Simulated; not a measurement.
# Ca2N, PBE: a self-consistent calculation at fixed positions

Program: an electronic-structure code (development build), plane waves with its own PAW datasets. The cell matches entry 2200084 of the Crystallography Open Database, at 0.982 times its volume per atom.

## Input

Lengths are in Å, energies in eV and positions fractional. Keys for the starting density, mixing and convergence are left out.

```yaml
crystal:
  lattice:
    - [1.802697, 3.122361, 0.0]
    - [-1.802697, 3.122361, 0.0]
    - [-1.802697, 1.040784, 6.286153]
  atoms:
    - { symbol: Ca, position: [0.26631, 0.46738, 0.79893] }
    - { symbol: Ca, position: [0.73369, 0.53262, 0.20107] }
    - { symbol: "N", position: [0.0, 0.0, 0.9999] }
kpoints:
  mp_grid: { grid: [6, 6, 3], shift: [0.0, 0.0, 0.5] }
magnetization:
  spin_polarized: false
scf:
  occupations: { method: fermi_dirac }
  lower_state_search: "off"
hamiltonian:
  pseudopotentials: { kind: paw }
  xc: pbe
basis:
  ecutwfc: 420
```

## Result

- Free energy: -4019.9897 eV per cell, -1339.9966 eV per atom (its zero depends on the PAW datasets)
- Energy extrapolated to zero smearing: -4019.9786 eV per cell
- Valence electrons: 25
- k-points at the start of the run: 34
- Spin: not polarised

Electrons near each atom are the smooth valence density's integral over a sphere (radii in Å: Ca 1.40, N 1.02). The spheres may overlap, only waves up to 11 Å⁻¹ are summed, and the values aren't ionic charges.

| Atom | Electrons |
|---|---|
| Ca 1 | 8.58 |
| Ca 2 | 8.58 |
| N 3 | 4.74 |

Long-wave Fourier components of the smooth valence density, as its integral over the cell times exp(-iG·r), in electrons:

| h k l | d, Å | Re | Im |
|---|---|---|---|
| 0 0 1 | 6.286 | 9.95 | 0.00 |
| 0 0 2 | 3.143 | -5.72 | 0.00 |
| 0 1 1 | 3.080 | 2.52 | 0.00 |
| 1 0 0 | 3.080 | 2.52 | 0.00 |
| 1 1 0 | 3.080 | 2.52 | 0.00 |
| 0 1 0 | 2.964 | -7.44 | 0.00 |
| 1 0 -1 | 2.964 | -7.44 | 0.00 |
| 1 1 1 | 2.964 | -7.44 | 0.00 |
| 1 1 -1 | 2.603 | 12.2 | 0.00 |
| 1 0 1 | 2.603 | 12.2 | 0.00 |
| 0 1 2 | 2.603 | 12.2 | 0.00 |
| 0 1 -1 | 2.405 | -1.81 | 0.00 |
| 1 0 -2 | 2.405 | -1.81 | 0.00 |
| 1 1 2 | 2.405 | -1.81 | 0.00 |

This state isn't known to be the ground state.
